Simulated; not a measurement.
# PuO2, r2SCAN +U: a self-consistent calculation at fixed positions

Program: an electronic-structure code (development build), plane waves with its own PAW datasets. The cell is a known structure type with other elements put in, at an estimated volume. It was generated, and needn't be a real material.

## Input

Lengths are in Å, energies in eV and positions fractional. Keys for the starting density, mixing and convergence are left out.

```yaml
crystal:
  lattice:
    - [0.0, 2.70183891, 2.70183891]
    - [2.70183891, 0.0, 2.70183891]
    - [2.70183891, 2.70183891, 0.0]
  atoms:
    - { symbol: Pu, position: [0.0, 0.0, 0.0], spin: 4.0 }
    - { symbol: O, position: [0.25, 0.25, 0.25] }
    - { symbol: O, position: [0.75, 0.75, 0.75] }
kpoints:
  mp_grid: { grid: [6, 6, 6], shift: [0.0, 0.0, 0.0] }
magnetization:
  spin_polarized: true
scf:
  occupations: { method: fermi_dirac, width: 0.0945 }
hamiltonian:
  pseudopotentials: { kind: paw }
  xc: r2scan
  hubbard:
    projectors: all-electron-ortho-atomic
    sites: [{ species: Pu, l: f, u_eff: 7.39 }]
basis:
  ecutwfc: 500
```

## Result

- Free energy: -16219.0696 eV per cell, -5406.3565 eV per atom (its zero depends on the PAW datasets)
- Energy extrapolated to zero smearing: -16219.0696 eV per cell
- Valence electrons: 28
- k-points at the start of the run: 112 (the crystal's symmetry wasn't imposed)
- Spin: collinear
- Total spin moment of the cell: about 4.0 μB

Electrons near each atom are the smooth valence density's integral over a sphere (radii in Å: Pu 1.40, O 0.95). The spheres may overlap, only waves up to 11 Å⁻¹ are summed, and the values aren't ionic charges. The spin moments are the program's own, from other spheres that don't overlap.

| Atom | Electrons | Spin moment, μB |
|---|---|---|
| Pu 1 | 13.05 | 3.67 |
| O 2 | 5.81 | -0.02 |
| O 3 | 5.81 | -0.02 |

Eigenvalues of the Hubbard occupation matrices (spin up; spin down):

- Pu 1 5f: 0.04 0.04 0.12 1.00 1.00 1.00 1.00; 0.02 0.02 0.02 0.03 0.03 0.03 0.09

Long-wave Fourier components of the smooth valence density, as the integral over the cell of the density times exp(-iG·r), in electrons:

| h k l | d, Å | Re | Im |
|---|---|---|---|
| 0 0 1 | 3.120 | 7.67 | 0.00 |
| 0 1 0 | 3.120 | 7.64 | 0.00 |
| 1 0 0 | 3.120 | 7.64 | 0.00 |
| 1 1 1 | 3.120 | 7.64 | 0.00 |
| 0 1 1 | 2.702 | -2.30 | 0.00 |
| 1 0 1 | 2.702 | -2.30 | 0.00 |
| 1 1 0 | 2.702 | -2.30 | 0.00 |
| 0 1 -1 | 1.911 | 8.71 | 0.00 |
| 1 0 -1 | 1.911 | 8.71 | 0.00 |
| 1 1 2 | 1.911 | 8.71 | 0.00 |
| 1 2 1 | 1.911 | 8.71 | 0.00 |
| 1 -1 0 | 1.911 | 8.71 | 0.00 |
| 2 1 1 | 1.911 | 8.71 | 0.00 |
| 0 1 2 | 1.629 | 1.68 | 0.00 |

This state isn't known to be the ground state. An open f shell has many self-consistent states, and a run often ends in a higher one.
